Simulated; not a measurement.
# NaIF, HSE06: a self-consistent calculation at fixed positions

Program: an electronic-structure code (development build), plane waves with its own PAW datasets. The system is an isolated atom, molecule or cluster in a periodic box.

## Input

Lengths are in Å, energies in eV and positions fractional. Keys for the starting density, mixing and convergence are left out.

```yaml
crystal:
  lattice:
    - [13.772477, 0.0, 0.0]
    - [0.0, 13.772477, 0.0]
    - [0.0, 0.0, 13.772477]
  atoms:
    - { symbol: Na, position: [0.5, 0.5, 0.5] }
    - { symbol: I, position: [0.5, 0.5, 0.728307778] }
    - { symbol: F, position: [0.5, 0.5, 0.341959111] }
kpoints:
  mp_grid: { grid: [1, 1, 1], shift: [0, 0, 0] }
magnetization:
  spin_polarized: true
scf:
  occupations: { method: fermi_dirac }
hamiltonian:
  pseudopotentials: { kind: paw }
  xc: hse06
basis:
  ecutwfc: 420
```

## Result

- Free energy: -9811.2876 eV per cell, -3270.4292 eV per atom (its zero depends on the PAW datasets)
- Valence electrons: 33
- Spin: collinear
- Total spin moment of the cell: about 1.0 μB

Electrons near each atom are the smooth valence density's integral over a sphere (radii in Å: Na 1.40, I 1.40, F 0.96). The spheres may overlap, only waves up to 11 Å⁻¹ are summed, and the values aren't ionic charges. The spin moments are the program's own, from other spheres that don't overlap.

| Atom | Electrons | Spin moment, μB |
|---|---|---|
| Na 1 | 8.19 | 0.00 |
| I 2 | 14.96 | 0.49 |
| F 3 | 6.58 | 0.28 |

Long-wave Fourier components of the smooth valence density, as its integral over the cell times exp(-iG·r), in electrons:

| h k l | d, Å | Re | Im |
|---|---|---|---|
| 0 0 1 | 13.773 | -14.6 | 10.2 |
| 0 1 0 | 13.773 | -32.3 | 0.00 |
| 1 0 0 | 13.773 | -32.3 | 0.00 |
| 0 1 1 | 9.739 | 14.3 | -9.85 |
| 0 1 -1 | 9.739 | 14.3 | 9.85 |
| 1 0 1 | 9.739 | 14.3 | -9.84 |
| 1 0 -1 | 9.739 | 14.3 | 9.84 |
| 1 1 0 | 9.739 | 31.5 | 0.00 |
| 1 -1 0 | 9.739 | 31.6 | 0.00 |
| 1 1 1 | 7.952 | -14.1 | 9.44 |
| 1 1 -1 | 7.952 | -14.1 | -9.44 |
| 1 -1 1 | 7.952 | -14.1 | 9.53 |
| 1 -1 -1 | 7.952 | -14.1 | -9.53 |
| 0 0 2 | 6.886 | -9.61 | 2.30 |

This state isn't known to be the ground state.
